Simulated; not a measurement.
# Te4Zn4Sn4Mn2Co2, a composed functional: a self-consistent calculation at fixed positions

Program: an electronic-structure code (development build), plane waves with its own PAW datasets. The cell is a stack of two films. It was generated, and needn't be a real material.

## Input

Lengths are in Å, energies in eV and positions fractional. Keys for the starting density, mixing and convergence are left out.

```yaml
crystal:
  lattice:
    - [4.640632, -0.002216, 0.041462]
    - [2.318397, 3.960616, 0.065232]
    - [0.203664, 0.252413, 21.512613]
  atoms:
    - { symbol: Te, position: [0.375207, 0.402143, 0.048132] }
    - { symbol: Te, position: [0.704975, 0.792819, 0.200353] }
    - { symbol: Te, position: [0.979698, 0.154593, 0.371907] }
    - { symbol: Te, position: [0.359396, 0.389521, 0.519713] }
    - { symbol: Zn, position: [0.739781, 0.757143, 0.082683] }
    - { symbol: Zn, position: [0.052078, 0.035871, 0.254048] }
    - { symbol: Zn, position: [0.334627, 0.454538, 0.410189] }
    - { symbol: Zn, position: [0.716896, 0.703349, 0.569232] }
    - { symbol: Sn, position: [0.0945, 0.635809, 0.68586] }
    - { symbol: Sn, position: [0.516507, 0.826897, 0.866202] }
    - { symbol: Sn, position: [0.818321, 0.202834, 0.784977] }
    - { symbol: Sn, position: [0.088892, 0.469333, 0.954482] }
    - { symbol: Mn, position: [0.532711, 0.770919, 0.734715] }
    - { symbol: Mn, position: [0.768657, 0.159156, 0.91715] }
    - { symbol: Co, position: [0.774852, 0.180129, 0.653569] }
    - { symbol: Co, position: [0.200143, 0.459784, 0.844288] }
kpoints:
  mp_grid: { grid: [5, 5, 1], shift: [0.0, 0.0, 0.5] }
magnetization:
  spin_polarized: false
scf:
  occupations: { method: fermi_dirac }
  lower_state_search: "off"
hamiltonian:
  pseudopotentials: { kind: paw }
  xc: { exchange: rpbe, correlation: none }
basis:
  ecutwfc: 420
```

## Result

- Free energy: -82557.9876 eV per cell, -5159.8742 eV per atom (its zero depends on the PAW datasets)
- Energy extrapolated to zero smearing: -82557.7208 eV per cell
- Valence electrons: 232
- k-points at the start of the run: 13
- Spin: not polarised

Electrons near each atom are the smooth valence density's integral over a sphere (radii in Å: Te 1.40, Zn 1.40, Sn 1.40, Mn 1.40, Co 1.39). The spheres may overlap, only waves up to 11 Å⁻¹ are summed, and the values aren't ionic charges.

| Atom | Electrons |
|---|---|
| Te 1 | 14.36 |
| Te 2 | 14.16 |
| Te 3 | 14.16 |
| Te 4 | 14.19 |
| Zn 5 | 11.20 |
| Zn 6 | 11.02 |
| Zn 7 | 11.27 |
| Zn 8 | 10.97 |
| Sn 9 | 12.45 |
| Sn 10 | 12.41 |
| Sn 11 | 12.32 |
| Sn 12 | 12.67 |
| Mn 13 | 14.43 |
| Mn 14 | 14.40 |
| Co 15 | 16.46 |
| Co 16 | 16.64 |

Long-wave Fourier components of the smooth valence density, as its integral over the cell times exp(-iG·r), in electrons:

| h k l | d, Å | Re | Im |
|---|---|---|---|
| 0 0 1 | 21.506 | 13.8 | 42.2 |
| 0 0 2 | 10.753 | -9.46 | 12.2 |
| 0 0 3 | 7.169 | -0.01 | 2.83 |
| 0 0 4 | 5.376 | -12.1 | 7.04 |
| 0 0 5 | 4.301 | -3.36 | -15.6 |
| 1 0 0 | 4.006 | 1.58 | 17.3 |
| 1 1 0 | 4.002 | -2.85 | 27.3 |
| 0 1 0 | 3.961 | -19.3 | -8.21 |
| 1 1 1 | 3.954 | -31.7 | 10.2 |
| 1 0 1 | 3.941 | -9.67 | -4.86 |
| 1 0 -1 | 3.935 | 6.55 | 14.2 |
| 1 1 -1 | 3.915 | -12.1 | 0.56 |
| 0 1 1 | 3.912 | 0.86 | -8.10 |
| 0 1 -1 | 3.880 | -4.99 | 23.3 |

This state isn't known to be the ground state.
